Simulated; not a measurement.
# Tb2Bi2, PBE: a self-consistent calculation at fixed positions

Program: an electronic-structure code (development build), plane waves with its own PAW datasets. The cell is strained, with displaced atoms. It was generated, and needn't be a real material.

## Input

Lengths are in Å, energies in eV and positions fractional. Keys for the starting density, mixing and convergence are left out.

```yaml
crystal:
  lattice:
    - [-3.075572, 6.216746, 3.119763]
    - [3.062159, 0.013986, 3.078379]
    - [3.018196, 3.050711, 0.057949]
  atoms:
    - { symbol: Tb, position: [0.035082, 0.043484, 0.990088] }
    - { symbol: Tb, position: [0.506811, 0.529193, 0.8817] }
    - { symbol: Bi, position: [0.277984, 0.793645, 0.505082] }
    - { symbol: Bi, position: [0.751026, 0.286041, 0.522839] }
kpoints:
  mp_grid: { grid: [3, 5, 5], shift: [0.0, 0.0, 0.5] }
magnetization:
  spin_polarized: true
scf:
  occupations: { method: fermi_dirac, width: 0.0894 }
hamiltonian:
  pseudopotentials: { kind: paw }
  xc: pbe
basis:
  ecutwfc: 420
```

## Result

- Free energy: -44682.0466 eV per cell, -11170.5116 eV per atom (its zero depends on the PAW datasets)
- Energy extrapolated to zero smearing: -44681.9332 eV per cell
- Valence electrons: 68
- k-points at the start of the run: 38
- Spin: collinear
- Total spin moment of the cell: about 0.1 μB

Electrons near each atom are the smooth valence density's integral over a sphere (radii in Å: Tb 1.40, Bi 1.40). The spheres may overlap, only waves up to 11 Å⁻¹ are summed, and the values aren't ionic charges. The spin moments are the program's own, from other spheres that don't overlap.

| Atom | Electrons | Spin moment, μB |
|---|---|---|
| Tb 1 | 16.76 | -5.82 |
| Tb 2 | 17.04 | 5.84 |
| Bi 3 | 13.28 | 0.00 |
| Bi 4 | 13.17 | 0.01 |

Long-wave Fourier components of the smooth valence density, as its integral over the cell times exp(-iG·r), in electrons:

| h k l | d, Å | Re | Im |
|---|---|---|---|
| 1 0 0 | 7.136 | -2.65 | -2.77 |
| 0 1 0 | 3.682 | 0.13 | -1.26 |
| 0 1 1 | 3.680 | 2.27 | -10.1 |
| 1 0 1 | 3.657 | 3.48 | -10.7 |
| 2 0 0 | 3.568 | 6.43 | -3.29 |
| 1 1 1 | 3.558 | 5.97 | 8.85 |
| 1 -1 0 | 3.537 | 7.29 | -0.47 |
| 0 0 1 | 3.469 | 3.85 | 11.1 |
| 2 0 1 | 3.075 | 35.7 | -1.49 |
| 1 1 0 | 3.059 | 36.9 | -13.6 |
| 1 -1 -1 | 3.043 | 36.6 | -2.79 |
| 2 1 1 | 2.846 | 0.71 | -12.8 |
| 2 -1 0 | 2.824 | 2.08 | -2.74 |
| 1 0 -1 | 2.766 | 4.77 | 4.68 |

This state isn't known to be the ground state. An open f shell has many self-consistent states, and a run often ends in a higher one.
